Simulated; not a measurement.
# K2Zn2As2, PBE: a self-consistent calculation at fixed positions

Program: an electronic-structure code (development build), plane waves with its own PAW datasets. The cell is a slab in vacuum. It was generated, and needn't be a real material.

## Input

Lengths are in Å, energies in eV and positions fractional. Keys for the starting density, mixing and convergence are left out.

```yaml
crystal:
  lattice:
    - [11.175001, 0.0, 0.0]
    - [-0.923234, 4.034258, 0.0]
    - [0.0, 0.0, 19.41832736]
  atoms:
    - { symbol: K, position: [0.013426, 0.88205, 0.44993567] }
    - { symbol: K, position: [0.572693, 0.678374, 0.54303386] }
    - { symbol: Zn, position: [0.282686, 0.509121, 0.46571559] }
    - { symbol: Zn, position: [0.758738, 0.238269, 0.4377308] }
    - { symbol: As, position: [0.823179, 0.263588, 0.5622692] }
    - { symbol: As, position: [0.319286, 0.051775, 0.53011944] }
kpoints:
  mp_grid: { grid: [2, 5, 1], shift: [0.0, 0.5, 0.0] }
magnetization:
  spin_polarized: false
scf:
  occupations: { method: fermi_dirac }
  lower_state_search: "off"
hamiltonian:
  pseudopotentials: { kind: paw }
  xc: pbe
efield:
  axis: 3
  dipole_correction: true
basis:
  ecutwfc: 420
```

## Result

- Free energy: -19424.1933 eV per cell, -3237.3656 eV per atom (its zero depends on the PAW datasets)
- Energy extrapolated to zero smearing: -19424.1316 eV per cell
- Valence electrons: 72
- k-points at the start of the run: 6
- Spin: not polarised

Electrons near each atom are the smooth valence density's integral over a sphere (radii in Å: K 1.40, Zn 1.40, As 1.40). The spheres may overlap, only waves up to 11 Å⁻¹ are summed, and the values aren't ionic charges.

| Atom | Electrons |
|---|---|
| K 1 | 7.80 |
| K 2 | 7.83 |
| Zn 3 | 11.13 |
| Zn 4 | 10.96 |
| As 5 | 13.72 |
| As 6 | 13.91 |

Long-wave Fourier components of the smooth valence density, as its integral over the cell times exp(-iG·r), in electrons:

| h k l | d, Å | Re | Im |
|---|---|---|---|
| 0 0 1 | 19.418 | -67.7 | 1.10 |
| 1 0 0 | 10.893 | -0.60 | 3.09 |
| 0 0 2 | 9.709 | 56.1 | -2.06 |
| 1 0 1 | 9.501 | -0.50 | -4.35 |
| 1 0 -1 | 9.501 | 2.70 | 1.23 |
| 1 0 2 | 7.248 | 0.50 | 2.77 |
| 1 0 -2 | 7.248 | -5.36 | -7.83 |
| 0 0 3 | 6.473 | -39.6 | 2.72 |
| 1 0 3 | 5.565 | 0.40 | 0.65 |
| 1 0 -3 | 5.565 | 7.93 | 15.2 |
| 2 0 0 | 5.447 | -25.3 | 19.1 |
| 2 0 1 | 5.244 | 20.6 | -17.6 |
| 2 0 -1 | 5.244 | 27.0 | -18.4 |
| 0 0 4 | 4.855 | 21.6 | -3.01 |

This state isn't known to be the ground state.
